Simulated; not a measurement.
# B11Os4, r2SCAN: a self-consistent calculation at fixed positions

Program: an electronic-structure code (development build), plane waves with its own PAW datasets. The system is an isolated atom, molecule or cluster in a periodic box.

## Input

Lengths are in Å, energies in eV and positions fractional. Keys for the starting density, mixing and convergence are left out.

```yaml
crystal:
  lattice:
    - [13.33317, 0.0, 0.0]
    - [0.0, 13.33317, 0.0]
    - [0.0, 0.0, 13.33317]
  atoms:
    - { symbol: B, position: [0.33329192, 0.397782749, 0.423403688] }
    - { symbol: B, position: [0.371968194, 0.5, 0.5] }
    - { symbol: B, position: [0.33329192, 0.602217251, 0.423403688] }
    - { symbol: Os, position: [0.602692177, 0.397782749, 0.562234504], spin: 2 }
    - { symbol: B, position: [0.5, 0.295565497, 0.5] }
    - { symbol: B, position: [0.538676275, 0.397782749, 0.423403688] }
    - { symbol: B, position: [0.66670808, 0.397782749, 0.423403688] }
    - { symbol: Os, position: [0.435984097, 0.5, 0.361169184], spin: 2 }
    - { symbol: Os, position: [0.602692177, 0.602217251, 0.562234504], spin: 2 }
    - { symbol: B, position: [0.705384355, 0.5, 0.5] }
    - { symbol: B, position: [0.5, 0.5, 0.5] }
    - { symbol: B, position: [0.538676275, 0.602217251, 0.423403688] }
    - { symbol: B, position: [0.66670808, 0.602217251, 0.423403688] }
    - { symbol: Os, position: [0.435984097, 0.5, 0.651306731], spin: 2 }
    - { symbol: B, position: [0.5, 0.704434503, 0.5] }
kpoints:
  mp_grid: { grid: [1, 1, 1], shift: [0.0, 0.0, 0.0] }
magnetization:
  spin_polarized: true
scf:
  occupations: { method: fermi_dirac }
hamiltonian:
  pseudopotentials: { kind: paw }
  xc: r2scan
basis:
  ecutwfc: 500
```

## Result

- Free energy: -47279.5957 eV per cell, -3151.9730 eV per atom (its zero depends on the PAW datasets)
- Energy extrapolated to zero smearing: -47279.5052 eV per cell
- Valence electrons: 97
- k-points at the start of the run: 1
- Spin: collinear
- Total spin moment of the cell: about 0.5 μB

Electrons near each atom are the smooth valence density's integral over a sphere (radii in Å: B 1.15, Os 1.40). The spheres may overlap, only waves up to 11 Å⁻¹ are summed, and the values aren't ionic charges. The spin moments are the program's own, from other spheres that don't overlap.

| Atom | Electrons | Spin moment, μB |
|---|---|---|
| B 1 | 2.48 | -0.14 |
| B 2 | 3.38 | -0.05 |
| B 3 | 2.48 | -0.14 |
| Os 4 | 15.32 | 0.03 |
| B 5 | 2.49 | -0.06 |
| B 6 | 3.47 | 0.03 |
| B 7 | 2.89 | -0.06 |
| Os 8 | 15.43 | 0.20 |
| Os 9 | 15.32 | 0.03 |
| B 10 | 3.08 | -0.08 |
| B 11 | 3.88 | -0.02 |
| B 12 | 3.47 | 0.03 |
| B 13 | 2.89 | -0.06 |
| Os 14 | 14.54 | 1.12 |
| B 15 | 2.49 | -0.06 |

Long-wave Fourier components of the smooth valence density, as its integral over the cell times exp(-iG·r), in electrons:

| h k l | d, Å | Re | Im |
|---|---|---|---|
| 0 0 1 | 13.333 | -77.4 | 4.36 |
| 0 1 0 | 13.333 | -79.6 | 0.00 |
| 1 0 0 | 13.333 | -75.9 | 8.56 |
| 0 1 1 | 9.428 | 62.1 | -3.60 |
| 0 1 -1 | 9.428 | 62.1 | 3.60 |
| 1 0 1 | 9.428 | 53.7 | -15.9 |
| 1 0 -1 | 9.428 | 65.6 | -6.56 |
| 1 1 0 | 9.428 | 62.3 | -4.50 |
| 1 -1 0 | 9.428 | 62.3 | -4.50 |
| 1 1 1 | 7.698 | -43.1 | 11.2 |
| 1 1 -1 | 7.698 | -52.2 | 3.67 |
| 1 -1 1 | 7.698 | -43.1 | 11.2 |
| 1 -1 -1 | 7.698 | -52.2 | 3.67 |
| 0 0 2 | 6.667 | 34.6 | -6.81 |

This state isn't known to be the ground state.
